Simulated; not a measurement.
# S2LuCs, a composed functional: a self-consistent calculation at fixed positions

Program: an electronic-structure code (development build), plane waves with its own PAW datasets. The cell is a known structure type with other elements put in, at an estimated volume. It was generated, and needn't be a real material.

## Input

Lengths are in Å, energies in eV and positions fractional. Keys for the starting density, mixing and convergence are left out.

```yaml
crystal:
  lattice:
    - [4.01297, 0.0, 0.0]
    - [-2.006485, 3.475339, 0.0]
    - [0.0, -2.316889, 7.649395]
  atoms:
    - { symbol: S, position: [0.23179, 0.46358, 0.69537] }
    - { symbol: S, position: [0.76821, 0.53642, 0.30463] }
    - { symbol: Lu, position: [0.5, 0.0, 0.5] }
    - { symbol: Cs, position: [0.0, 0.0, 0.0] }
kpoints:
  mp_grid: { grid: [5, 5, 3], shift: [0.0, 0.0, 0.0] }
magnetization:
  spin_polarized: false
scf:
  occupations: { method: fermi_dirac }
  lower_state_search: "off"
hamiltonian:
  pseudopotentials: { kind: paw }
  xc: { exchange: r2scan, correlation: pbe }
basis:
  ecutwfc: 500
```

## Result

- Free energy: -22247.1778 eV per cell, -5561.7944 eV per atom (its zero depends on the PAW datasets)
- Energy extrapolated to zero smearing: -22247.1778 eV per cell
- Valence electrons: 46
- k-points at the start of the run: 24
- Spin: not polarised

Electrons near each atom are the smooth valence density's integral over a sphere (radii in Å: S 1.32, Lu 1.40, Cs 1.40). The spheres may overlap, only waves up to 11 Å⁻¹ are summed, and the values aren't ionic charges.

| Atom | Electrons |
|---|---|
| S 1 | 5.45 |
| S 2 | 5.45 |
| Lu 3 | 22.71 |
| Cs 4 | 6.76 |

Long-wave Fourier components of the smooth valence density, as its integral over the cell times exp(-iG·r), in electrons:

| h k l | d, Å | Re | Im |
|---|---|---|---|
| 0 0 1 | 7.649 | -19.4 | 0.00 |
| 0 0 2 | 3.825 | 17.8 | 0.00 |
| 1 0 0 | 3.436 | -13.8 | 0.00 |
| 1 -1 0 | 3.436 | -13.8 | 0.00 |
| 0 1 -1 | 3.436 | -13.8 | 0.00 |
| 0 1 0 | 3.326 | 15.5 | 0.00 |
| 1 0 -1 | 3.326 | 15.5 | 0.00 |
| 1 -1 1 | 3.326 | 15.5 | 0.00 |
| 0 1 -2 | 2.973 | 24.8 | 0.00 |
| 1 0 1 | 2.973 | 24.8 | 0.00 |
| 1 -1 -1 | 2.973 | 24.8 | 0.00 |
| 0 1 1 | 2.771 | -11.4 | 0.00 |
| 1 0 -2 | 2.771 | -11.4 | 0.00 |
| 1 -1 2 | 2.771 | -11.4 | 0.00 |

This state isn't known to be the ground state.
